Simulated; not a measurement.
# Cu2Si2Sr, RPBE with spin-orbit coupling: a self-consistent calculation at fixed positions

Program: an electronic-structure code (development build), plane waves with its own PAW datasets. The cell is strained, with displaced atoms. It was generated, and needn't be a real material.

## Input

Lengths are in Å, energies in eV and positions fractional. Keys for the starting density, mixing and convergence are left out.

```yaml
crystal:
  lattice:
    - [-0.086269, 4.229447, -0.013475]
    - [4.137359, -0.086269, 0.015407]
    - [2.007204, 2.087631, -4.923925]
  atoms:
    - { symbol: Cu, position: [0.726329, 0.186922, 0.521085], spin: 1, spin_axis: [0.35137, 0.36545, -0.86196] }
    - { symbol: Cu, position: [0.307426, 0.696629, 0.483242], spin: 1, spin_axis: [0.35137, 0.36545, -0.86196] }
    - { symbol: Si, position: [0.387359, 0.373621, 0.268055] }
    - { symbol: Si, position: [0.626598, 0.635639, 0.776695] }
    - { symbol: Sr, position: [0.00993, 0.052806, 0.947959] }
kpoints:
  mp_grid: { grid: [5, 5, 4], shift: [0.0, 0.0, 0.5] }
magnetization:
  noncollinear: true
  spin_orbit: true
scf:
  occupations: { method: fermi_dirac }
hamiltonian:
  pseudopotentials: { kind: paw_fr }
  xc: rpbe
basis:
  ecutwfc: 420
```

## Result

- Free energy: -18091.3382 eV per cell, -3618.2676 eV per atom (its zero depends on the PAW datasets)
- Energy extrapolated to zero smearing: -18091.3076 eV per cell
- Valence electrons: 56
- k-points at the start of the run: 100
- Spin: spinor wavefunctions, with every site's spin moment under 0.01 μB

Electrons near each atom are the smooth valence density's integral over a sphere (radii in Å: Cu 1.40, Si 1.40, Sr 1.40). The spheres may overlap, only waves up to 11 Å⁻¹ are summed, and the values aren't ionic charges.

| Atom | Electrons |
|---|---|
| Cu 1 | 18.81 |
| Cu 2 | 18.84 |
| Si 3 | 3.72 |
| Si 4 | 3.57 |
| Sr 5 | 8.19 |

Long-wave Fourier components of the smooth valence density, as its integral over the cell times exp(-iG·r), in electrons:

| h k l | d, Å | Re | Im |
|---|---|---|---|
| 0 0 1 | 4.925 | -26.9 | 2.77 |
| 1 0 1 | 3.893 | 7.52 | 1.58 |
| 1 0 0 | 3.875 | -4.80 | 0.61 |
| 0 1 0 | 3.822 | 4.04 | -1.53 |
| 0 1 1 | 3.803 | 5.89 | 1.43 |
| 1 -1 0 | 3.018 | -18.6 | 14.2 |
| 1 1 1 | 2.897 | -21.1 | -7.68 |
| 1 0 2 | 2.601 | 3.57 | 1.89 |
| 1 0 -1 | 2.585 | 14.2 | -2.26 |
| 1 -1 1 | 2.585 | 26.8 | -10.4 |
| 0 1 -1 | 2.580 | 0.12 | -3.76 |
| 1 -1 -1 | 2.562 | 26.5 | -11.4 |
| 0 1 2 | 2.562 | -1.00 | -0.97 |
| 1 1 0 | 2.498 | 27.8 | 5.22 |

This state isn't known to be the ground state.
